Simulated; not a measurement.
# Sr7O8, LDA: a self-consistent calculation at fixed positions

Program: an electronic-structure code (development build), plane waves with its own PAW datasets. The cell is a crystal's, with a point defect. It was generated, and needn't be a real material.

## Input

Lengths are in Å, energies in eV and positions fractional. Keys for the starting density, mixing and convergence are left out.

```yaml
crystal:
  lattice:
    - [0.0, 5.18999132, 5.18999132]
    - [5.18999132, 0.0, 5.18999132]
    - [5.18999132, 5.18999132, 0.0]
  atoms:
    - { symbol: Sr, position: [0.0, 0.0, 0.5] }
    - { symbol: Sr, position: [0.0, 0.5, 0.0] }
    - { symbol: Sr, position: [0.0, 0.5, 0.5] }
    - { symbol: Sr, position: [0.5, 0.0, 0.0] }
    - { symbol: Sr, position: [0.5, 0.0, 0.5] }
    - { symbol: Sr, position: [0.5, 0.5, 0.0] }
    - { symbol: Sr, position: [0.5, 0.5, 0.5] }
    - { symbol: O, position: [0.25, 0.25, 0.25] }
    - { symbol: O, position: [0.259240506, 0.259240506, 0.740759494], spin: 0.3333 }
    - { symbol: O, position: [0.259240506, 0.740759494, 0.259240506], spin: 0.3333 }
    - { symbol: O, position: [0.259240506, 0.740759494, 0.740759494], spin: 0.3333 }
    - { symbol: O, position: [0.740759494, 0.259240506, 0.259240506], spin: 0.3333 }
    - { symbol: O, position: [0.740759494, 0.259240506, 0.740759494], spin: 0.3333 }
    - { symbol: O, position: [0.740759494, 0.740759494, 0.259240506], spin: 0.3333 }
    - { symbol: O, position: [0.75, 0.75, 0.75] }
kpoints:
  mp_grid: { grid: [3, 3, 3], shift: [0.0, 0.0, 0.0] }
magnetization:
  spin_polarized: true
scf:
  occupations: { method: fermi_dirac }
hamiltonian:
  pseudopotentials: { kind: paw }
  xc: lda
basis:
  ecutwfc: 420
```

## Result

- Free energy: -28569.3286 eV per cell, -1904.6219 eV per atom (its zero depends on the PAW datasets)
- Energy extrapolated to zero smearing: -28569.1742 eV per cell
- Valence electrons: 118
- k-points at the start of the run: 4
- Spin: collinear
- Total spin moment of the cell: about 1.8 μB

Electrons near each atom are the smooth valence density's integral over a sphere (radii in Å: Sr 1.40, O 0.95). The spheres may overlap, only waves up to 11 Å⁻¹ are summed, and the values aren't ionic charges. The spin moments are the program's own, from other spheres that don't overlap.

| Atom | Electrons | Spin moment, μB |
|---|---|---|
| Sr 1 | 8.11 | 0.00 |
| Sr 2 | 8.11 | 0.00 |
| Sr 3 | 8.11 | 0.00 |
| Sr 4 | 8.11 | 0.00 |
| Sr 5 | 8.11 | 0.00 |
| Sr 6 | 8.11 | 0.00 |
| Sr 7 | 8.22 | 0.02 |
| O 8 | 5.58 | 0.01 |
| O 9 | 5.51 | 0.29 |
| O 10 | 5.51 | 0.29 |
| O 11 | 5.51 | 0.29 |
| O 12 | 5.51 | 0.29 |
| O 13 | 5.51 | 0.29 |
| O 14 | 5.51 | 0.29 |
| O 15 | 5.58 | 0.01 |

Long-wave Fourier components of the smooth valence density, as its integral over the cell times exp(-iG·r), in electrons:

| h k l | d, Å | Re | Im |
|---|---|---|---|
| 0 0 1 | 5.993 | -9.82 | 0.00 |
| 0 1 0 | 5.993 | -9.82 | 0.00 |
| 1 0 0 | 5.993 | -9.82 | 0.00 |
| 1 1 1 | 5.993 | -9.82 | 0.00 |
| 0 1 1 | 5.190 | -7.20 | 0.00 |
| 1 0 1 | 5.190 | -7.20 | 0.00 |
| 1 1 0 | 5.190 | -7.20 | 0.00 |
| 0 1 -1 | 3.670 | -5.45 | 0.00 |
| 1 0 -1 | 3.670 | -5.45 | 0.00 |
| 1 1 2 | 3.670 | -5.45 | 0.00 |
| 1 2 1 | 3.670 | -5.45 | 0.00 |
| 1 -1 0 | 3.670 | -5.45 | 0.00 |
| 2 1 1 | 3.670 | -5.45 | 0.00 |
| 0 1 2 | 3.130 | -4.30 | 0.00 |

This state isn't known to be the ground state.
